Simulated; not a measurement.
# Os6Ge2F6PdZn, PBEsol: a self-consistent calculation at fixed positions

Program: an electronic-structure code (development build), plane waves with its own PAW datasets. The cell is a stack of two films. It was generated, and needn't be a real material.

## Input

Lengths are in Å, energies in eV and positions fractional. Keys for the starting density, mixing and convergence are left out.

```yaml
crystal:
  lattice:
    - [5.054223, -0.002497, -0.022748]
    - [2.529271, -4.355673, -0.050651]
    - [-0.041205, 0.082151, 9.081339]
  atoms:
    - { symbol: Os, position: [0.09624, 0.74833, 0.394478] }
    - { symbol: Os, position: [0.761145, 0.90941, 0.128888] }
    - { symbol: Os, position: [0.538765, 0.263058, 0.380236] }
    - { symbol: Os, position: [0.726899, 0.406076, 0.120768] }
    - { symbol: Os, position: [0.042176, 0.23176, 0.384507] }
    - { symbol: Os, position: [0.193932, 0.933522, 0.134127] }
    - { symbol: Ge, position: [0.547807, 0.748401, 0.379635] }
    - { symbol: Ge, position: [0.216443, 0.401304, 0.129572] }
    - { symbol: F, position: [0.142176, 0.800639, 0.942648] }
    - { symbol: F, position: [0.79968, 0.456295, 0.940748] }
    - { symbol: F, position: [0.458745, 0.176278, 0.95] }
    - { symbol: F, position: [0.094418, 0.489702, 0.687783] }
    - { symbol: F, position: [0.474226, 0.841916, 0.696845] }
    - { symbol: F, position: [0.818257, 0.092379, 0.691576] }
    - { symbol: Pd, position: [0.80011, 0.781541, 0.60107] }
    - { symbol: Zn, position: [0.138321, 0.112727, 0.813716] }
kpoints:
  mp_grid: { grid: [4, 4, 2], shift: [0.0, 0.0, 0.0] }
magnetization:
  spin_polarized: false
scf:
  occupations: { method: gaussian, width: 0.0696 }
  lower_state_search: "off"
hamiltonian:
  pseudopotentials: { kind: paw }
  xc: pbesol
basis:
  ecutwfc: 420
```

## Result

- Free energy: -90983.2379 eV per cell, -5686.4524 eV per atom (its zero depends on the PAW datasets)
- Energy extrapolated to zero smearing: -90983.2251 eV per cell
- Valence electrons: 196
- k-points at the start of the run: 20
- Spin: not polarised

Electrons near each atom are the smooth valence density's integral over a sphere (radii in Å: Os 1.40, Ge 1.40, F 0.96, Pd 1.40, Zn 1.40). The spheres may overlap, only waves up to 11 Å⁻¹ are summed, and the values aren't ionic charges.

| Atom | Electrons |
|---|---|
| Os 1 | 15.67 |
| Os 2 | 15.53 |
| Os 3 | 15.42 |
| Os 4 | 16.07 |
| Os 5 | 15.43 |
| Os 6 | 15.93 |
| Ge 7 | 13.94 |
| Ge 8 | 13.86 |
| F 9 | 6.80 |
| F 10 | 6.91 |
| F 11 | 6.72 |
| F 12 | 6.90 |
| F 13 | 6.88 |
| F 14 | 6.81 |
| Pd 15 | 19.30 |
| Zn 16 | 11.73 |

Long-wave Fourier components of the smooth valence density, as its integral over the cell times exp(-iG·r), in electrons:

| h k l | d, Å | Re | Im |
|---|---|---|---|
| 0 0 1 | 9.080 | -0.80 | -33.6 |
| 0 0 2 | 4.540 | 1.24 | -7.61 |
| 1 1 0 | 4.373 | -5.77 | -2.10 |
| 1 0 0 | 4.370 | 16.7 | 4.47 |
| 0 1 0 | 4.354 | 13.4 | 5.26 |
| 1 1 -1 | 3.966 | 5.82 | 5.45 |
| 0 1 -1 | 3.954 | 4.55 | -24.8 |
| 1 0 1 | 3.939 | -2.18 | -2.56 |
| 1 0 -1 | 3.935 | 5.28 | -17.0 |
| 1 1 1 | 3.914 | 12.4 | -20.6 |
| 0 1 1 | 3.898 | -5.73 | -8.71 |
| 1 1 -2 | 3.176 | -15.3 | -6.74 |
| 0 1 -2 | 3.171 | -21.6 | 6.06 |
| 1 0 2 | 3.150 | 16.6 | -0.39 |

This state isn't known to be the ground state.
